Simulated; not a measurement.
# EuSb, r2SCAN: a self-consistent calculation at fixed positions

Program: an electronic-structure code (development build), plane waves with its own PAW datasets. The cell is a known structure type with other elements put in, then strained and with its atoms displaced. It was generated, and needn't be a real material.

## Input

Lengths are in Å, energies in eV and positions fractional. Keys for the starting density, mixing and convergence are left out.

```yaml
crystal:
  lattice:
    - [0.009883, 3.172704, 3.215362]
    - [3.162804, -0.003514, 3.228759]
    - [3.144581, 3.167878, 0.014709]
  atoms:
    - { symbol: Eu, position: [0.000293, 0.007031, 0.009024] }
    - { symbol: Sb, position: [0.547799, 0.492755, 0.452384] }
kpoints:
  mp_grid: { grid: [5, 5, 5], shift: [0.5, 0.5, 0.5] }
magnetization:
  spin_polarized: true
scf:
  occupations: { method: fermi_dirac }
hamiltonian:
  pseudopotentials: { kind: paw }
  xc: r2scan
basis:
  ecutwfc: 500
```

## Result

- Free energy: -15281.3138 eV per cell, -7640.6569 eV per atom (its zero depends on the PAW datasets)
- Energy extrapolated to zero smearing: -15281.2516 eV per cell
- Valence electrons: 32
- k-points at the start of the run: 63
- Spin: collinear
- Total spin moment of the cell: about 6.5 μB

Electrons near each atom are the smooth valence density's integral over a sphere (radii in Å: Eu 1.40, Sb 1.40). The spheres may overlap, only waves up to 11 Å⁻¹ are summed, and the values aren't ionic charges. The spin moments are the program's own, from other spheres that don't overlap.

| Atom | Electrons | Spin moment, μB |
|---|---|---|
| Eu 1 | 14.76 | 6.56 |
| Sb 2 | 13.28 | -0.10 |

Long-wave Fourier components of the smooth valence density, as its integral over the cell times exp(-iG·r), in electrons:

| h k l | d, Å | Re | Im |
|---|---|---|---|
| 0 1 0 | 3.683 | 0.88 | -0.98 |
| 1 1 1 | 3.678 | 0.83 | -1.63 |
| 1 0 0 | 3.663 | 1.34 | 3.06 |
| 0 0 1 | 3.655 | 1.32 | -3.71 |
| 1 1 0 | 3.215 | 19.3 | -2.86 |
| 1 0 1 | 3.172 | 19.4 | -0.60 |
| 0 1 1 | 3.149 | 18.7 | 2.14 |
| 1 2 1 | 2.259 | 13.7 | -0.44 |
| 2 1 1 | 2.258 | 13.6 | -2.44 |
| 0 1 -1 | 2.257 | 13.6 | -1.59 |
| 1 0 -1 | 2.240 | 12.5 | -3.36 |
| 1 -1 0 | 2.238 | 13.3 | -1.95 |
| 1 1 2 | 2.232 | 13.1 | 1.11 |
| 1 2 0 | 1.937 | 0.25 | 0.63 |

This state isn't known to be the ground state.
